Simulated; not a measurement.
# Fe6P3, r2SCAN: a self-consistent calculation at fixed positions

Program: an electronic-structure code (development build), plane waves with its own PAW datasets. The cell matches entry 9012123 of the Crystallography Open Database, at 1.022 times its volume per atom.

## Input

Lengths are in Å, energies in eV and positions fractional. Keys for the starting density, mixing and convergence are left out.

```yaml
crystal:
  lattice:
    - [5.91071063, 0.0, 0.0]
    - [-2.95535532, 5.11882147, 0.0]
    - [0.0, 0.0, 3.48356684]
  atoms:
    - { symbol: Fe, position: [0.25683, 0.0, 0.0] }
    - { symbol: Fe, position: [0.74317, 0.74317, 0.0] }
    - { symbol: Fe, position: [0.0, 0.25683, 0.0] }
    - { symbol: Fe, position: [0.59461, 0.0, 0.5] }
    - { symbol: Fe, position: [0.40539, 0.40539, 0.5] }
    - { symbol: Fe, position: [0.0, 0.59461, 0.5] }
    - { symbol: P, position: [0.33333, 0.66667, 0.0] }
    - { symbol: P, position: [0.66667, 0.33333, 0.0] }
    - { symbol: P, position: [0.0, 0.0, 0.5] }
kpoints:
  mp_grid: { grid: [4, 4, 5], shift: [0.0, 0.0, 0.5] }
magnetization:
  spin_polarized: false
scf:
  occupations: { method: gaussian, width: 0.0956 }
  lower_state_search: "off"
hamiltonian:
  pseudopotentials: { kind: paw }
  xc: r2scan
basis:
  ecutwfc: 500
```

## Result

- Free energy: -29192.2368 eV per cell, -3243.5819 eV per atom (its zero depends on the PAW datasets)
- Energy extrapolated to zero smearing: -29192.2145 eV per cell
- Valence electrons: 111
- k-points at the start of the run: 12
- Spin: not polarised

Electrons near each atom are the smooth valence density's integral over a sphere (radii in Å: Fe 1.40, P 1.39). The spheres may overlap, only waves up to 11 Å⁻¹ are summed, and the values aren't ionic charges.

| Atom | Electrons |
|---|---|
| Fe 1 | 16.38 |
| Fe 2 | 16.38 |
| Fe 3 | 16.38 |
| Fe 4 | 15.84 |
| Fe 5 | 15.84 |
| Fe 6 | 15.84 |
| P 7 | 5.20 |
| P 8 | 5.20 |
| P 9 | 5.37 |

Long-wave Fourier components of the smooth valence density, as its integral over the cell times exp(-iG·r), in electrons:

| h k l | d, Å | Re | Im |
|---|---|---|---|
| 0 1 0 | 5.119 | 3.65 | 0.00 |
| 1 0 0 | 5.119 | 3.65 | 0.00 |
| 1 -1 0 | 5.119 | 3.65 | 0.00 |
| 0 0 1 | 3.484 | 2.42 | 0.00 |
| 1 1 0 | 2.955 | -21.9 | -0.45 |
| 1 -2 0 | 2.955 | -21.9 | -0.45 |
| 2 -1 0 | 2.955 | -21.9 | 0.45 |
| 0 1 1 | 2.880 | 14.3 | 0.00 |
| 0 1 -1 | 2.880 | 14.3 | 0.00 |
| 1 0 1 | 2.880 | 14.3 | 0.00 |
| 1 0 -1 | 2.880 | 14.3 | 0.00 |
| 1 -1 1 | 2.880 | 14.3 | 0.00 |
| 1 -1 -1 | 2.880 | 14.3 | 0.00 |
| 0 2 0 | 2.559 | 7.74 | 0.00 |

This state isn't known to be the ground state.
